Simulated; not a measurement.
# Li2O8H2Ni2, PBE +U: a self-consistent calculation at fixed positions

Program: an electronic-structure code (development build), plane waves with its own PAW datasets. The cell is a known structure type with other elements put in, at an estimated volume. It was generated, and needn't be a real material.

## Input

Lengths are in Å, energies in eV and positions fractional. Keys for the starting density, mixing and convergence are left out.

```yaml
crystal:
  lattice:
    - [2.53191587, 3.84049692, 0.0]
    - [2.53191587, -3.84049692, 0.0]
    - [0.0, 0.0, -5.78787009]
  atoms:
    - { symbol: Li, position: [0.675, 0.325, 0.75] }
    - { symbol: Li, position: [0.325, 0.675, 0.25] }
    - { symbol: O, position: [0.246, 0.754, 0.956] }
    - { symbol: O, position: [0.754, 0.246, 0.456] }
    - { symbol: O, position: [0.754, 0.246, 0.044] }
    - { symbol: O, position: [0.246, 0.754, 0.544] }
    - { symbol: H, position: [0.3504, 0.6496, 0.75] }
    - { symbol: H, position: [0.6496, 0.3504, 0.25] }
    - { symbol: O, position: [0.693, 0.761, 0.75] }
    - { symbol: O, position: [0.307, 0.239, 0.25] }
    - { symbol: O, position: [0.761, 0.693, 0.25] }
    - { symbol: O, position: [0.239, 0.307, 0.75] }
    - { symbol: Ni, position: [0.0, 0.0, 0.0], spin: 2.0 }
    - { symbol: Ni, position: [0.0, 0.0, 0.5], spin: 2.0 }
  symmetry: { detect: false, time_reversal: true }
kpoints:
  mp_grid: { grid: [4, 4, 3], shift: [0.5, 0.5, 0.5] }
magnetization:
  spin_polarized: true
scf:
  occupations: { method: fermi_dirac, width: 0.0149 }
  lower_state_search: "off"
hamiltonian:
  pseudopotentials: { kind: paw }
  xc: pbe
  hubbard:
    projectors: all-electron-ortho-atomic
    sites: [{ species: Ni, l: d, u_eff: 3.34 }]
basis:
  ecutwfc: 420
```

## Result

- Free energy: -16641.1866 eV per cell, -1188.6562 eV per atom (its zero depends on the PAW datasets)
- Energy extrapolated to zero smearing: -16641.1841 eV per cell
- Valence electrons: 92
- k-points at the start of the run: 24
- Spin: collinear
- Total spin moment of the cell: about -4.0 μB

Electrons near each atom are the smooth valence density's integral over a sphere (radii in Å: Li 1.40, O 0.95, H 0.66, Ni 1.38). The spheres may overlap, only waves up to 11 Å⁻¹ are summed, and the values aren't ionic charges. The spin moments are the program's own, from other spheres that don't overlap.

| Atom | Electrons | Spin moment, μB |
|---|---|---|
| Li 1 | 4.20 | -0.01 |
| Li 2 | 4.20 | -0.01 |
| O 3 | 5.47 | -0.60 |
| O 4 | 5.47 | -0.60 |
| O 5 | 5.47 | -0.60 |
| O 6 | 5.47 | -0.60 |
| H 7 | 0.59 | 0.01 |
| H 8 | 0.59 | 0.01 |
| O 9 | 5.51 | -0.31 |
| O 10 | 5.51 | -0.31 |
| O 11 | 5.51 | -0.31 |
| O 12 | 5.51 | -0.31 |
| Ni 13 | 18.17 | 0.55 |
| Ni 14 | 18.17 | 0.55 |

Long-wave Fourier components of the smooth valence density, as its integral over the cell times exp(-iG·r), in electrons:

| h k l | d, Å | Re | Im |
|---|---|---|---|
| 0 1 0 | 4.228 | 25.2 | 0.00 |
| 1 0 0 | 4.228 | 25.2 | 0.00 |
| 1 -1 0 | 3.841 | 24.9 | 0.00 |
| 0 1 1 | 3.414 | -2.98 | 0.00 |
| 0 1 -1 | 3.414 | 2.98 | 0.00 |
| 1 0 1 | 3.414 | 2.98 | 0.00 |
| 1 0 -1 | 3.414 | -2.98 | 0.00 |
| 1 -1 1 | 3.200 | -5.06 | 0.00 |
| 1 -1 -1 | 3.200 | 5.06 | 0.00 |
| 0 0 2 | 2.894 | 19.1 | 0.00 |
| 1 1 0 | 2.532 | 29.4 | 0.00 |
| 0 1 2 | 2.388 | 28.0 | 0.00 |
| 0 1 -2 | 2.388 | 28.0 | 0.00 |
| 1 0 2 | 2.388 | 28.0 | 0.00 |

This state isn't known to be the ground state.
